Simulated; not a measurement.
# Ga2S2Zr, PBE: a self-consistent calculation at fixed positions

Program: an electronic-structure code (development build), plane waves with its own PAW datasets. The cell is a crystal's, with a point defect. It was generated, and needn't be a real material.

## Input

Lengths are in Å, energies in eV and positions fractional. Keys for the starting density, mixing and convergence are left out.

```yaml
crystal:
  lattice:
    - [3.54542, 0.004689, -0.005878]
    - [0.004689, 3.525781, -0.006412]
    - [-0.013359, -0.014572, 8.062827]
  atoms:
    - { symbol: Ga, position: [0.965019, 0.029244, 0.978941] }
    - { symbol: Ga, position: [0.42469, 0.552184, 0.952115] }
    - { symbol: S, position: [0.025019, 0.512363, 0.66398] }
    - { symbol: S, position: [0.497191, 0.921674, 0.408282] }
    - { symbol: Zr, position: [0.920922, 0.469755, 0.236338] }
kpoints:
  mp_grid: { grid: [5, 5, 3], shift: [0.5, 0.0, 0.5] }
magnetization:
  spin_polarized: false
scf:
  occupations: { method: gaussian, width: 0.011 }
  lower_state_search: "off"
hamiltonian:
  pseudopotentials: { kind: paw }
  xc: pbe
basis:
  ecutwfc: 420
```

## Result

- Free energy: -13554.5971 eV per cell, -2710.9194 eV per atom (its zero depends on the PAW datasets)
- Energy extrapolated to zero smearing: -13554.5970 eV per cell
- Valence electrons: 50
- k-points at the start of the run: 38
- Spin: not polarised

Electrons near each atom are the smooth valence density's integral over a sphere (radii in Å: Ga 1.40, S 1.32, Zr 1.40). The spheres may overlap, only waves up to 11 Å⁻¹ are summed, and the values aren't ionic charges.

| Atom | Electrons |
|---|---|
| Ga 1 | 12.30 |
| Ga 2 | 12.20 |
| S 3 | 4.95 |
| S 4 | 5.19 |
| Zr 5 | 9.97 |

Long-wave Fourier components of the smooth valence density, as its integral over the cell times exp(-iG·r), in electrons:

| h k l | d, Å | Re | Im |
|---|---|---|---|
| 0 0 1 | 8.063 | 17.4 | -3.67 |
| 0 0 2 | 4.031 | 10.6 | 7.17 |
| 1 0 0 | 3.545 | 6.89 | 0.44 |
| 0 1 0 | 3.526 | -6.76 | 1.90 |
| 1 0 -1 | 3.249 | -1.75 | 1.22 |
| 1 0 1 | 3.241 | 7.12 | -4.30 |
| 0 1 -1 | 3.235 | 0.63 | -1.08 |
| 0 1 1 | 3.226 | -1.89 | 0.68 |
| 0 0 3 | 2.688 | 14.5 | 12.7 |
| 1 0 -2 | 2.667 | -6.18 | 2.86 |
| 0 1 -2 | 2.659 | 10.0 | 0.07 |
| 1 0 2 | 2.658 | -2.45 | -10.2 |
| 0 1 2 | 2.649 | 5.72 | 3.78 |
| 1 1 0 | 2.503 | 9.33 | -1.94 |

This state isn't known to be the ground state.
